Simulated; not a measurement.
# TmPd3Si, PBE: a self-consistent calculation at fixed positions

Program: an electronic-structure code (development build), plane waves with its own PAW datasets. The cell is a known structure type with other elements put in, then strained and with its atoms displaced. It was generated, and needn't be a real material.

## Input

Lengths are in Å, energies in eV and positions fractional. Keys for the starting density, mixing and convergence are left out.

```yaml
crystal:
  lattice:
    - [4.244879, -0.045954, -0.042871]
    - [-0.045954, 4.247854, -0.05042]
    - [-0.042871, -0.05042, 4.218732]
  atoms:
    - { symbol: Tm, position: [0.019942, 0.990664, 0.009385] }
    - { symbol: Pd, position: [0.00941, 0.489436, 0.47769] }
    - { symbol: Pd, position: [0.503164, 0.990722, 0.492931] }
    - { symbol: Pd, position: [0.501799, 0.490593, 0.002285] }
    - { symbol: Si, position: [0.471929, 0.481827, 0.486572] }
kpoints:
  mp_grid: { grid: [4, 4, 4], shift: [0.0, 0.0, 0.0] }
magnetization:
  spin_polarized: false
scf:
  occupations: { method: fermi_dirac }
  lower_state_search: "off"
hamiltonian:
  pseudopotentials: { kind: paw }
  xc: pbe
basis:
  ecutwfc: 420
```

## Result

- Free energy: -34465.8217 eV per cell, -6893.1643 eV per atom (its zero depends on the PAW datasets)
- Energy extrapolated to zero smearing: -34465.5823 eV per cell
- Valence electrons: 81
- k-points at the start of the run: 36
- Spin: not polarised

Electrons near each atom are the smooth valence density's integral over a sphere (radii in Å: Tm 1.40, Pd 1.40, Si 1.40). The spheres may overlap, only waves up to 11 Å⁻¹ are summed, and the values aren't ionic charges.

| Atom | Electrons |
|---|---|
| Tm 1 | 20.98 |
| Pd 2 | 17.86 |
| Pd 3 | 17.82 |
| Pd 4 | 17.85 |
| Si 5 | 6.24 |

Long-wave Fourier components of the smooth valence density, as its integral over the cell times exp(-iG·r), in electrons:

| h k l | d, Å | Re | Im |
|---|---|---|---|
| 0 1 0 | 4.246 | 2.07 | -0.13 |
| 1 0 0 | 4.244 | 1.92 | -3.14 |
| 0 0 1 | 4.217 | 2.20 | -4.13 |
| 1 -1 0 | 3.035 | 5.07 | -1.23 |
| 0 1 -1 | 3.029 | 5.13 | 0.00 |
| 1 0 -1 | 3.023 | 5.40 | 0.62 |
| 1 1 0 | 2.969 | 5.08 | -0.66 |
| 1 0 1 | 2.961 | 4.89 | -2.89 |
| 0 1 1 | 2.957 | 4.97 | 0.90 |
| 1 -1 1 | 2.466 | 41.9 | -4.48 |
| 1 1 -1 | 2.464 | 42.3 | -0.98 |
| 1 -1 -1 | 2.461 | 41.8 | -5.98 |
| 1 1 1 | 2.393 | 41.0 | 0.53 |
| 0 2 0 | 2.123 | 36.3 | 4.43 |

This state isn't known to be the ground state.
